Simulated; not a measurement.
# Be8Fe4, PBE: a self-consistent calculation at fixed positions

Program: an electronic-structure code (development build), plane waves with its own PAW datasets. The cell is strained, with displaced atoms. It was generated, and needn't be a real material.

## Input

Lengths are in Å, energies in eV and positions fractional. Keys for the starting density, mixing and convergence are left out.

```yaml
crystal:
  lattice:
    - [4.154096, 0.032415, 0.085395]
    - [-2.048976, 3.791253, -0.095991]
    - [0.13894, -0.100124, 6.986718]
  atoms:
    - { symbol: Be, position: [0.904962, 0.696185, 0.290659] }
    - { symbol: Be, position: [0.237502, 0.864846, 0.788058] }
    - { symbol: Be, position: [0.242917, 0.12663, 0.254145] }
    - { symbol: Be, position: [0.134582, 0.326965, 0.7647] }
    - { symbol: Be, position: [0.889865, 0.145384, 0.259485] }
    - { symbol: Be, position: [0.687105, 0.810886, 0.716721] }
    - { symbol: Be, position: [0.026591, 0.050367, 0.057925] }
    - { symbol: Be, position: [0.006774, 0.00959, 0.535118] }
    - { symbol: Fe, position: [0.4315, 0.710568, 0.036975] }
    - { symbol: Fe, position: [0.640965, 0.261809, 0.595534] }
    - { symbol: Fe, position: [0.323034, 0.70065, 0.428037] }
    - { symbol: Fe, position: [0.637164, 0.292623, 0.915499] }
kpoints:
  mp_grid: { grid: [5, 5, 3], shift: [0.0, 0.5, 0.5] }
magnetization:
  spin_polarized: false
scf:
  occupations: { method: fermi_dirac }
  lower_state_search: "off"
hamiltonian:
  pseudopotentials: { kind: paw }
  xc: pbe
basis:
  ecutwfc: 420
```

## Result

- Free energy: -18658.1042 eV per cell, -1554.8420 eV per atom (its zero depends on the PAW datasets)
- Energy extrapolated to zero smearing: -18657.9138 eV per cell
- Valence electrons: 80
- k-points at the start of the run: 38
- Spin: not polarised

Electrons near each atom are the smooth valence density's integral over a sphere (radii in Å: Be 1.31, Fe 1.40). The spheres may overlap, only waves up to 11 Å⁻¹ are summed, and the values aren't ionic charges.

| Atom | Electrons |
|---|---|
| Be 1 | 2.64 |
| Be 2 | 2.72 |
| Be 3 | 3.00 |
| Be 4 | 2.51 |
| Be 5 | 2.91 |
| Be 6 | 2.62 |
| Be 7 | 2.86 |
| Be 8 | 2.72 |
| Fe 9 | 15.88 |
| Fe 10 | 16.10 |
| Fe 11 | 15.88 |
| Fe 12 | 16.12 |

Long-wave Fourier components of the smooth valence density, as its integral over the cell times exp(-iG·r), in electrons:

| h k l | d, Å | Re | Im |
|---|---|---|---|
| 0 0 1 | 6.980 | 1.22 | 5.73 |
| 0 1 0 | 3.806 | -7.66 | -0.68 |
| 1 0 0 | 3.669 | -29.5 | 1.89 |
| 1 -1 0 | 3.620 | -24.3 | 2.55 |
| 0 0 2 | 3.490 | 25.7 | 3.25 |
| 0 1 -1 | 3.383 | -21.1 | 0.93 |
| 0 1 1 | 3.302 | 17.7 | 0.11 |
| 1 -1 1 | 3.280 | 21.7 | -2.46 |
| 1 0 1 | 3.278 | -21.6 | -0.34 |
| 1 0 -1 | 3.219 | 8.57 | 9.02 |
| 1 -1 -1 | 3.151 | -8.11 | 6.94 |
| 0 1 -2 | 2.610 | -1.52 | 10.2 |
| 1 -1 2 | 2.577 | -11.6 | 2.83 |
| 1 0 2 | 2.557 | -10.8 | -2.00 |

This state isn't known to be the ground state.
